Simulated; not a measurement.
# Ge12La4Co4, a composed functional: a self-consistent calculation at fixed positions

Program: an electronic-structure code (development build), plane waves with its own PAW datasets. The cell is a crystal's, with a point defect. It was generated, and needn't be a real material.

## Input

Lengths are in Å, energies in eV and positions fractional. Keys for the starting density, mixing and convergence are left out.

```yaml
crystal:
  lattice:
    - [-2.040003, 6.45512, 4.820824]
    - [6.449791, -2.172347, 4.993485]
    - [2.237571, 2.369916, -5.022293]
  atoms:
    - { symbol: Ge, position: [0.384523, 0.388262, 0.228153] }
    - { symbol: Ge, position: [0.378231, 0.887169, 0.731679] }
    - { symbol: Ge, position: [0.888703, 0.384514, 0.725227] }
    - { symbol: Ge, position: [0.884555, 0.892601, 0.230687] }
    - { symbol: La, position: [0.166301, 0.164262, 0.661572] }
    - { symbol: La, position: [0.165772, 0.664686, 0.158164] }
    - { symbol: La, position: [0.66592, 0.170045, 0.152979] }
    - { symbol: La, position: [0.666473, 0.664258, 0.654039] }
    - { symbol: Ge, position: [0.299303, 0.053158, 0.150423] }
    - { symbol: Ge, position: [0.295864, 0.549465, 0.650599] }
    - { symbol: Ge, position: [0.805357, 0.050595, 0.659121] }
    - { symbol: Ge, position: [0.794061, 0.546231, 0.142179] }
    - { symbol: Ge, position: [0.047859, 0.294947, 0.150617] }
    - { symbol: Co, position: [0.055582, 0.801033, 0.650961] }
    - { symbol: Ge, position: [0.549686, 0.299142, 0.654127] }
    - { symbol: Ge, position: [0.548785, 0.802985, 0.157458] }
    - { symbol: Co, position: [0.002891, 0.003257, 0.003799] }
    - { symbol: Co, position: [0.000534, 0.500059, 0.504895] }
    - { symbol: Ge, position: [0.505588, 0.001143, 0.50663] }
    - { symbol: Co, position: [0.501006, 0.499704, 0.00683] }
kpoints:
  mp_grid: { grid: [3, 3, 4], shift: [0.5, 0.0, 0.5] }
magnetization:
  spin_polarized: false
scf:
  occupations: { method: fermi_dirac }
  lower_state_search: "off"
hamiltonian:
  pseudopotentials: { kind: paw }
  xc: { exchange: r2scan, correlation: pbesol }
basis:
  ecutwfc: 500
```

## Result

- Free energy: -97346.8302 eV per cell, -4867.3415 eV per atom (its zero depends on the PAW datasets)
- Energy extrapolated to zero smearing: -97346.6352 eV per cell
- Valence electrons: 280
- k-points at the start of the run: 18
- Spin: not polarised

Electrons near each atom are the smooth valence density's integral over a sphere (radii in Å: Ge 1.40, La 1.40, Co 1.39). The spheres may overlap, only waves up to 11 Å⁻¹ are summed, and the values aren't ionic charges.

| Atom | Electrons |
|---|---|
| Ge 1 | 13.15 |
| Ge 2 | 13.18 |
| Ge 3 | 13.14 |
| Ge 4 | 13.08 |
| La 5 | 8.25 |
| La 6 | 8.22 |
| La 7 | 8.25 |
| La 8 | 8.21 |
| Ge 9 | 13.10 |
| Ge 10 | 13.02 |
| Ge 11 | 13.12 |
| Ge 12 | 13.04 |
| Ge 13 | 13.09 |
| Co 14 | 16.46 |
| Ge 15 | 13.13 |
| Ge 16 | 13.12 |
| Co 17 | 17.00 |
| Co 18 | 16.97 |
| Ge 19 | 13.53 |
| Co 20 | 17.04 |

Long-wave Fourier components of the smooth valence density, as the integral over the cell of the density times exp(-iG·r), in electrons:

| h k l | d, Å | Re | Im |
|---|---|---|---|
| 0 1 0 | 7.938 | -1.53 | 1.03 |
| 1 0 0 | 7.920 | 6.93 | -2.01 |
| 1 -1 0 | 6.050 | 3.20 | -2.69 |
| 0 0 1 | 5.425 | 2.33 | 3.25 |
| 0 1 -1 | 5.410 | 5.50 | -4.34 |
| 1 0 -1 | 5.274 | -7.13 | -3.25 |
| 1 1 0 | 5.249 | 7.47 | 1.28 |
| 1 1 -1 | 4.961 | 30.0 | -54.1 |
| 1 -1 1 | 4.096 | 51.7 | -25.8 |
| 1 -1 -1 | 3.984 | 43.2 | 27.8 |
| 0 2 0 | 3.969 | 47.3 | 24.4 |
| 2 0 0 | 3.960 | 49.3 | 19.3 |
| 1 0 1 | 3.957 | -3.87 | 5.09 |
| 0 1 1 | 3.907 | 0.47 | -2.08 |

This state isn't known to be the ground state. Spin polarisation was switched off, and a magnetic state may lie much lower.
